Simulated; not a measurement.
# Cu2Pt2I4, PBE: a self-consistent calculation at fixed positions

Program: an electronic-structure code (development build), plane waves with its own PAW datasets. The cell is a known structure type with other elements put in, at an estimated volume. It was generated, and needn't be a real material.

## Input

Lengths are in Å, energies in eV and positions fractional. Keys for the starting density, mixing and convergence are left out.

```yaml
crystal:
  lattice:
    - [5.015195, 4.037608, 0.0]
    - [5.015195, -4.037608, 0.0]
    - [0.0, 0.0, -6.131611]
  atoms:
    - { symbol: Cu, position: [0.5, 0.5, 0.0] }
    - { symbol: Cu, position: [0.5, 0.5, 0.5] }
    - { symbol: Pt, position: [0.2405, 0.7595, 0.75] }
    - { symbol: Pt, position: [0.7595, 0.2405, 0.25] }
    - { symbol: I, position: [0.6861, 0.9685, 0.75] }
    - { symbol: I, position: [0.3139, 0.0315, 0.25] }
    - { symbol: I, position: [0.9685, 0.6861, 0.25] }
    - { symbol: I, position: [0.0315, 0.3139, 0.75] }
kpoints:
  mp_grid: { grid: [3, 3, 3], shift: [0.5, 0.5, 0.5] }
magnetization:
  spin_polarized: false
scf:
  occupations: { method: cold, width: 0.0464 }
  lower_state_search: "off"
hamiltonian:
  pseudopotentials: { kind: paw }
  xc: pbe
basis:
  ecutwfc: 420
```

## Result

- Free energy: -68341.1864 eV per cell, -8542.6483 eV per atom (its zero depends on the PAW datasets)
- Energy extrapolated to zero smearing: -68341.1881 eV per cell
- Valence electrons: 142
- k-points at the start of the run: 8
- Spin: not polarised

Electrons near each atom are the smooth valence density's integral over a sphere (radii in Å: Cu 1.40, Pt 1.40, I 1.40). The spheres may overlap, only waves up to 11 Å⁻¹ are summed, and the values aren't ionic charges.

| Atom | Electrons |
|---|---|
| Cu 1 | 18.11 |
| Cu 2 | 18.11 |
| Pt 3 | 16.57 |
| Pt 4 | 16.57 |
| I 5 | 14.90 |
| I 6 | 14.90 |
| I 7 | 14.90 |
| I 8 | 14.90 |

Long-wave Fourier components of the smooth valence density, as its integral over the cell times exp(-iG·r), in electrons:

| h k l | d, Å | Re | Im |
|---|---|---|---|
| 0 1 0 | 6.290 | -16.1 | 0.00 |
| 1 0 0 | 6.290 | -16.1 | 0.00 |
| 1 1 0 | 5.015 | 32.6 | 0.00 |
| 0 1 1 | 4.391 | -9.23 | 0.00 |
| 0 1 -1 | 4.391 | 9.23 | 0.00 |
| 1 0 1 | 4.391 | 9.23 | 0.00 |
| 1 0 -1 | 4.391 | -9.23 | 0.00 |
| 1 -1 0 | 4.038 | -4.38 | 0.00 |
| 1 -1 1 | 3.372 | -40.5 | 0.00 |
| 1 -1 -1 | 3.372 | 40.5 | 0.00 |
| 0 2 0 | 3.145 | 11.9 | 0.00 |
| 2 0 0 | 3.145 | 11.9 | 0.00 |
| 1 2 0 | 3.089 | -54.2 | 0.00 |
| 2 1 0 | 3.089 | -54.2 | 0.00 |

This state isn't known to be the ground state.
